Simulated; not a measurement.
# Y3Pd3Ti3, PBE: a self-consistent calculation at fixed positions

Program: an electronic-structure code (development build), plane waves with its own PAW datasets. The cell is a known structure type with other elements put in, then strained and with its atoms displaced. It was generated, and needn't be a real material.

## Input

Lengths are in Å, energies in eV and positions fractional. Keys for the starting density, mixing and convergence are left out.

```yaml
crystal:
  lattice:
    - [3.614457, 6.237503, -0.0345]
    - [-3.607262, 6.233348, -0.022494]
    - [-0.006002, -0.016451, 3.645359]
  atoms:
    - { symbol: "Y", position: [0.585103, 0.417047, 0.502432] }
    - { symbol: "Y", position: [0.412666, 0.99203, 0.548468] }
    - { symbol: "Y", position: [0.998522, 0.622877, 0.497647] }
    - { symbol: Pd, position: [0.010085, 0.986203, 0.48673] }
    - { symbol: Pd, position: [0.344816, 0.330601, 0.006476] }
    - { symbol: Pd, position: [0.692424, 0.666992, 0.999612] }
    - { symbol: Ti, position: [0.279737, 0.735086, 0.992654] }
    - { symbol: Ti, position: [0.744134, 0.990086, 0.988727] }
    - { symbol: Ti, position: [0.017063, 0.257017, 0.017981] }
kpoints:
  mp_grid: { grid: [3, 3, 5], shift: [0.5, 0.5, 0.0] }
magnetization:
  spin_polarized: false
scf:
  occupations: { method: fermi_dirac, width: 0.0994 }
  lower_state_search: "off"
hamiltonian:
  pseudopotentials: { kind: paw }
  xc: pbe
basis:
  ecutwfc: 420
```

## Result

- Free energy: -39965.0380 eV per cell, -4440.5598 eV per atom (its zero depends on the PAW datasets)
- Energy extrapolated to zero smearing: -39964.7960 eV per cell
- Valence electrons: 123
- k-points at the start of the run: 23
- Spin: not polarised

Electrons near each atom are the smooth valence density's integral over a sphere (radii in Å: Y 1.40, Pd 1.40, Ti 1.40). The spheres may overlap, only waves up to 11 Å⁻¹ are summed, and the values aren't ionic charges.

| Atom | Electrons |
|---|---|
| Y 1 | 9.13 |
| Y 2 | 9.17 |
| Y 3 | 9.21 |
| Pd 4 | 17.63 |
| Pd 5 | 17.57 |
| Pd 6 | 17.64 |
| Ti 7 | 11.04 |
| Ti 8 | 11.07 |
| Ti 9 | 10.90 |

Long-wave Fourier components of the smooth valence density, as its integral over the cell times exp(-iG·r), in electrons:

| h k l | d, Å | Re | Im |
|---|---|---|---|
| 1 0 0 | 6.253 | 3.00 | -0.28 |
| 0 1 0 | 6.246 | 3.98 | 4.18 |
| 1 1 0 | 6.235 | 1.47 | 2.43 |
| 0 0 1 | 3.645 | 19.4 | 0.36 |
| 1 -1 0 | 3.611 | 25.0 | 0.46 |
| 2 1 0 | 3.604 | 18.6 | -10.0 |
| 1 2 0 | 3.601 | 19.4 | 3.49 |
| 1 1 -1 | 3.159 | -16.8 | 1.39 |
| 1 0 -1 | 3.159 | -13.6 | 4.52 |
| 0 1 -1 | 3.151 | -12.3 | -3.40 |
| 0 1 1 | 3.146 | -15.4 | -0.63 |
| 1 0 1 | 3.139 | -13.5 | -1.98 |
| 1 1 1 | 3.135 | -16.5 | -1.85 |
| 2 0 0 | 3.126 | 2.00 | 2.49 |

This state isn't known to be the ground state.
